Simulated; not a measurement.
# TbO2, PBEsol +U with spin-orbit coupling: a self-consistent calculation at fixed positions

Program: an electronic-structure code (development build), plane waves with its own PAW datasets. The cell is a known structure type with other elements put in, at an estimated volume. It was generated, and needn't be a real material.

## Input

Lengths are in Å, energies in eV and positions fractional. Keys for the starting density, mixing and convergence are left out.

```yaml
crystal:
  lattice:
    - [0.0, 2.55373431, 2.55373431]
    - [2.55373431, 0.0, 2.55373431]
    - [2.55373431, 2.55373431, 0.0]
  atoms:
    - { symbol: Tb, position: [0.0, 0.0, 0.0] }
    - { symbol: O, position: [0.25, 0.25, 0.25] }
    - { symbol: O, position: [0.75, 0.75, 0.75] }
kpoints:
  mp_grid: { grid: [6, 6, 6], shift: [0.0, 0.0, 0.0] }
magnetization:
  noncollinear: true
  spin_orbit: true
scf:
  occupations: { method: fermi_dirac, width: 0.0544 }
hamiltonian:
  pseudopotentials: { kind: paw_fr }
  xc: pbesol
  hubbard:
    projectors: all-electron-ortho-atomic
    sites: [{ species: Tb, l: f, u_eff: 2.33 }]
basis:
  ecutwfc: 420
```

## Result

- Free energy: -10967.5429 eV per cell, -3655.8476 eV per atom (its zero depends on the PAW datasets)
- Energy extrapolated to zero smearing: -10967.5286 eV per cell
- Valence electrons: 31
- k-points at the start of the run: 16
- Spin: spinor wavefunctions, with every site's spin moment under 0.01 μB

Electrons near each atom are the smooth valence density's integral over a sphere (radii in Å: Tb 1.40, O 0.95). The spheres may overlap, only waves up to 11 Å⁻¹ are summed, and the values aren't ionic charges.

| Atom | Electrons |
|---|---|
| Tb 1 | 17.28 |
| O 2 | 5.71 |
| O 3 | 5.71 |

Eigenvalues of the Hubbard occupation matrices (spin and orbital together):

- Tb 1 4f: 0.07 0.07 0.07 0.07 0.20 0.20 0.71 0.71 0.99 0.99 0.99 0.99 0.99 0.99

Long-wave Fourier components of the smooth valence density, as its integral over the cell times exp(-iG·r), in electrons:

| h k l | d, Å | Re | Im |
|---|---|---|---|
| 0 0 1 | 2.949 | 11.4 | 0.00 |
| 0 1 0 | 2.949 | 11.4 | 0.00 |
| 1 0 0 | 2.949 | 11.4 | 0.00 |
| 1 1 1 | 2.949 | 11.4 | 0.00 |
| 0 1 1 | 2.554 | 2.05 | 0.00 |
| 1 0 1 | 2.554 | 2.05 | 0.00 |
| 1 1 0 | 2.554 | 2.05 | 0.00 |
| 0 1 -1 | 1.806 | 11.6 | 0.00 |
| 1 0 -1 | 1.806 | 11.6 | 0.00 |
| 1 1 2 | 1.806 | 11.6 | 0.00 |
| 1 2 1 | 1.806 | 11.6 | 0.00 |
| 1 -1 0 | 1.806 | 11.6 | 0.00 |
| 2 1 1 | 1.806 | 11.6 | 0.00 |
| 0 1 2 | 1.540 | 4.80 | 0.00 |

A later search on this cell and these settings reached a state 1854 meV per atom lower, so the state above isn't the ground state. An open f shell has many self-consistent states, and a run often ends in a higher one.
